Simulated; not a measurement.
# Sr2Cu3SO2, LDA: a self-consistent calculation at fixed positions

Program: an electronic-structure code (development build), plane waves with its own PAW datasets. The cell is a crystal's, with a point defect. It was generated, and needn't be a real material.

## Input

Lengths are in Å, energies in eV and positions fractional. Keys for the starting density, mixing and convergence are left out.

```yaml
crystal:
  lattice:
    - [0.017869, 3.872002, -0.091244]
    - [4.056159, 0.017869, -0.102738]
    - [2.275743, 2.156955, -9.384204]
  atoms:
    - { symbol: Sr, position: [0.565996, 0.499541, 0.83389] }
    - { symbol: Sr, position: [0.395397, 0.416887, 0.171999] }
    - { symbol: Cu, position: [0.053357, 0.963257, 0.990423] }
    - { symbol: S, position: [0.189014, 0.149987, 0.663634] }
    - { symbol: Cu, position: [0.188595, 0.74842, 0.505189] }
    - { symbol: Cu, position: [0.79024, 0.299274, 0.489129] }
    - { symbol: O, position: [0.101159, 0.519647, 0.967321] }
    - { symbol: O, position: [0.522728, 0.993064, 0.007544] }
kpoints:
  mp_grid: { grid: [5, 5, 2], shift: [0.5, 0.5, 0.5] }
magnetization:
  spin_polarized: false
scf:
  occupations: { method: fermi_dirac, width: 0.0515 }
hamiltonian:
  pseudopotentials: { kind: paw }
  xc: lda
basis:
  ecutwfc: 420
```

## Result

- Free energy: -28538.0383 eV per cell, -3567.2548 eV per atom (its zero depends on the PAW datasets)
- Energy extrapolated to zero smearing: -28538.0218 eV per cell
- Valence electrons: 95
- k-points at the start of the run: 25
- Spin: not polarised

Electrons near each atom are the smooth valence density's integral over a sphere (radii in Å: Sr 1.40, Cu 1.40, S 1.32, O 0.95). The spheres may overlap, only waves up to 11 Å⁻¹ are summed, and the values aren't ionic charges.

| Atom | Electrons |
|---|---|
| Sr 1 | 8.49 |
| Sr 2 | 8.07 |
| Cu 3 | 19.18 |
| S 4 | 5.29 |
| Cu 5 | 18.28 |
| Cu 6 | 18.31 |
| O 7 | 5.73 |
| O 8 | 5.67 |

Long-wave Fourier components of the smooth valence density, as its integral over the cell times exp(-iG·r), in electrons:

| h k l | d, Å | Re | Im |
|---|---|---|---|
| 0 0 1 | 9.271 | -0.94 | 6.01 |
| 0 0 2 | 4.635 | 51.2 | 1.52 |
| 0 1 1 | 4.001 | 12.1 | 5.04 |
| 0 1 0 | 3.917 | 1.36 | -0.73 |
| 1 0 1 | 3.823 | -1.68 | -4.43 |
| 1 0 0 | 3.753 | 15.3 | -11.3 |
| 0 1 2 | 3.470 | 12.6 | 4.00 |
| 1 0 2 | 3.349 | 18.4 | -2.15 |
| 0 1 -1 | 3.313 | 15.7 | 2.56 |
| 1 0 -1 | 3.213 | -1.29 | -8.82 |
| 0 0 3 | 3.090 | -13.1 | 3.50 |
| 1 1 1 | 2.808 | -9.34 | 6.90 |
| 0 1 3 | 2.807 | 23.2 | 3.04 |
| 1 -1 0 | 2.788 | -12.9 | -12.3 |

This state isn't known to be the ground state.
